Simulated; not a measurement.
# As2Zn2CuO8, a composed functional: a self-consistent calculation at fixed positions

Program: an electronic-structure code (development build), plane waves with its own PAW datasets. The cell is strained, with displaced atoms. It was generated, and needn't be a real material.

## Input

Lengths are in Å, energies in eV and positions fractional. Keys for the starting density, mixing and convergence are left out.

```yaml
crystal:
  lattice:
    - [5.070159, 0.025366, 0.028359]
    - [0.412384, 6.415133, -0.096076]
    - [-1.968993, -1.725315, 4.587733]
  atoms:
    - { symbol: As, position: [0.873746, 0.257938, 0.126619] }
    - { symbol: As, position: [0.113625, 0.709549, 0.891088] }
    - { symbol: Zn, position: [0.246887, 0.190132, 0.778445] }
    - { symbol: Zn, position: [0.782893, 0.793485, 0.232077] }
    - { symbol: Cu, position: [0.521851, 0.535328, 0.509116] }
    - { symbol: O, position: [0.613363, 0.157667, 0.843707] }
    - { symbol: O, position: [0.327519, 0.852469, 0.198876] }
    - { symbol: O, position: [0.168822, 0.346601, 0.086031] }
    - { symbol: O, position: [0.819329, 0.689934, 0.886084] }
    - { symbol: O, position: [0.752631, 0.492217, 0.296687] }
    - { symbol: O, position: [0.294726, 0.492395, 0.703325] }
    - { symbol: O, position: [0.926316, 0.111328, 0.324656] }
    - { symbol: O, position: [0.060895, 0.866589, 0.636522] }
kpoints:
  mp_grid: { grid: [4, 3, 4], shift: [0.0, 0.0, 0.5] }
magnetization:
  spin_polarized: false
scf:
  occupations: { method: fermi_dirac }
  lower_state_search: "off"
hamiltonian:
  pseudopotentials: { kind: paw }
  xc: { exchange: rpw86, correlation: pbe }
basis:
  ecutwfc: 420
```

## Result

- Free energy: -27702.5642 eV per cell, -2130.9665 eV per atom (its zero depends on the PAW datasets)
- Energy extrapolated to zero smearing: -27702.5009 eV per cell
- Valence electrons: 121
- k-points at the start of the run: 24
- Spin: not polarised

Electrons near each atom are the smooth valence density's integral over a sphere (radii in Å: As 1.40, Zn 1.40, Cu 1.40, O 0.95). The spheres may overlap, only waves up to 11 Å⁻¹ are summed, and the values aren't ionic charges.

| Atom | Electrons |
|---|---|
| As 1 | 17.85 |
| As 2 | 17.44 |
| Zn 3 | 12.39 |
| Zn 4 | 11.94 |
| Cu 5 | 18.97 |
| O 6 | 6.07 |
| O 7 | 5.89 |
| O 8 | 5.83 |
| O 9 | 6.18 |
| O 10 | 5.92 |
| O 11 | 5.73 |
| O 12 | 5.93 |
| O 13 | 5.70 |

Long-wave Fourier components of the smooth valence density, as its integral over the cell times exp(-iG·r), in electrons:

| h k l | d, Å | Re | Im |
|---|---|---|---|
| 0 1 0 | 5.974 | -16.0 | 4.19 |
| 1 0 0 | 4.698 | 10.0 | 2.29 |
| 0 0 1 | 4.572 | 8.18 | -0.72 |
| 0 1 -1 | 4.508 | 13.0 | -2.99 |
| 1 0 -1 | 4.129 | -5.46 | 3.09 |
| 1 1 -1 | 3.911 | 4.26 | 12.4 |
| 1 -1 0 | 3.836 | 17.1 | -1.96 |
| 1 1 0 | 3.565 | 13.7 | -0.90 |
| 0 1 1 | 3.123 | 9.87 | -7.29 |
| 0 2 -1 | 3.062 | -55.1 | 1.13 |
| 1 -1 -1 | 3.043 | -40.2 | -3.68 |
| 0 2 0 | 2.987 | -17.1 | -9.15 |
| 1 -1 1 | 2.844 | -10.4 | 2.71 |
| 1 0 1 | 2.799 | 45.6 | -7.17 |

This state isn't known to be the ground state.
